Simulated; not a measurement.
# YSe6LiCs2, a composed functional: a self-consistent calculation at fixed positions

Program: an electronic-structure code (development build), plane waves with its own PAW datasets. The cell is a known structure type with other elements put in, at an estimated volume. It was generated, and needn't be a real material.

## Input

Lengths are in Å, energies in eV and positions fractional. Keys for the starting density, mixing and convergence are left out.

```yaml
crystal:
  lattice:
    - [0.0, 5.206917, 5.206917]
    - [5.206917, 0.0, 5.206917]
    - [5.206917, 5.206917, 0.0]
  atoms:
    - { symbol: "Y", position: [0.0, 0.0, 0.0] }
    - { symbol: Se, position: [0.74954, 0.25046, 0.25046] }
    - { symbol: Se, position: [0.25046, 0.74954, 0.25046] }
    - { symbol: Se, position: [0.25046, 0.74954, 0.74954] }
    - { symbol: Se, position: [0.74954, 0.25046, 0.74954] }
    - { symbol: Se, position: [0.25046, 0.25046, 0.74954] }
    - { symbol: Se, position: [0.74954, 0.74954, 0.25046] }
    - { symbol: Li, position: [0.5, 0.5, 0.5] }
    - { symbol: Cs, position: [0.25, 0.25, 0.25] }
    - { symbol: Cs, position: [0.75, 0.75, 0.75] }
kpoints:
  mp_grid: { grid: [3, 3, 3], shift: [0.0, 0.0, 0.0] }
magnetization:
  spin_polarized: false
scf:
  occupations: { method: fermi_dirac, width: 0.0165 }
  lower_state_search: "off"
hamiltonian:
  pseudopotentials: { kind: paw }
  xc: { exchange: pbe, correlation: none }
basis:
  ecutwfc: 420
```

## Result

- Free energy: -47725.0124 eV per cell, -4772.5012 eV per atom (its zero depends on the PAW datasets)
- Energy extrapolated to zero smearing: -47725.0023 eV per cell
- Valence electrons: 128
- k-points at the start of the run: 4
- Spin: not polarised

Electrons near each atom are the smooth valence density's integral over a sphere (radii in Å: Y 1.40, Se 1.40, Li 1.40, Cs 1.40). The spheres may overlap, only waves up to 11 Å⁻¹ are summed, and the values aren't ionic charges.

| Atom | Electrons |
|---|---|
| Y 1 | 9.26 |
| Se 2 | 14.91 |
| Se 3 | 14.91 |
| Se 4 | 14.91 |
| Se 5 | 14.91 |
| Se 6 | 14.91 |
| Se 7 | 14.91 |
| Li 8 | 2.85 |
| Cs 9 | 6.73 |
| Cs 10 | 6.73 |

Long-wave Fourier components of the smooth valence density, as its integral over the cell times exp(-iG·r), in electrons:

| h k l | d, Å | Re | Im |
|---|---|---|---|
| 0 1 0 | 6.012 | 6.02 | 0.00 |
| 1 0 0 | 6.012 | 6.02 | 0.00 |
| 1 1 1 | 6.012 | 6.02 | 0.00 |
| 0 0 1 | 6.012 | 6.02 | 0.00 |
| 0 1 1 | 5.207 | 26.4 | 0.00 |
| 1 0 1 | 5.207 | 26.4 | 0.00 |
| 1 1 0 | 5.207 | 26.4 | 0.00 |
| 1 2 1 | 3.682 | -7.51 | 0.00 |
| 1 -1 0 | 3.682 | -7.51 | 0.00 |
| 2 1 1 | 3.682 | -7.51 | 0.00 |
| 0 1 -1 | 3.682 | -7.51 | 0.00 |
| 1 0 -1 | 3.682 | -7.51 | 0.00 |
| 1 1 2 | 3.682 | -7.51 | 0.00 |
| 0 2 1 | 3.140 | 3.71 | 0.00 |

This state isn't known to be the ground state.
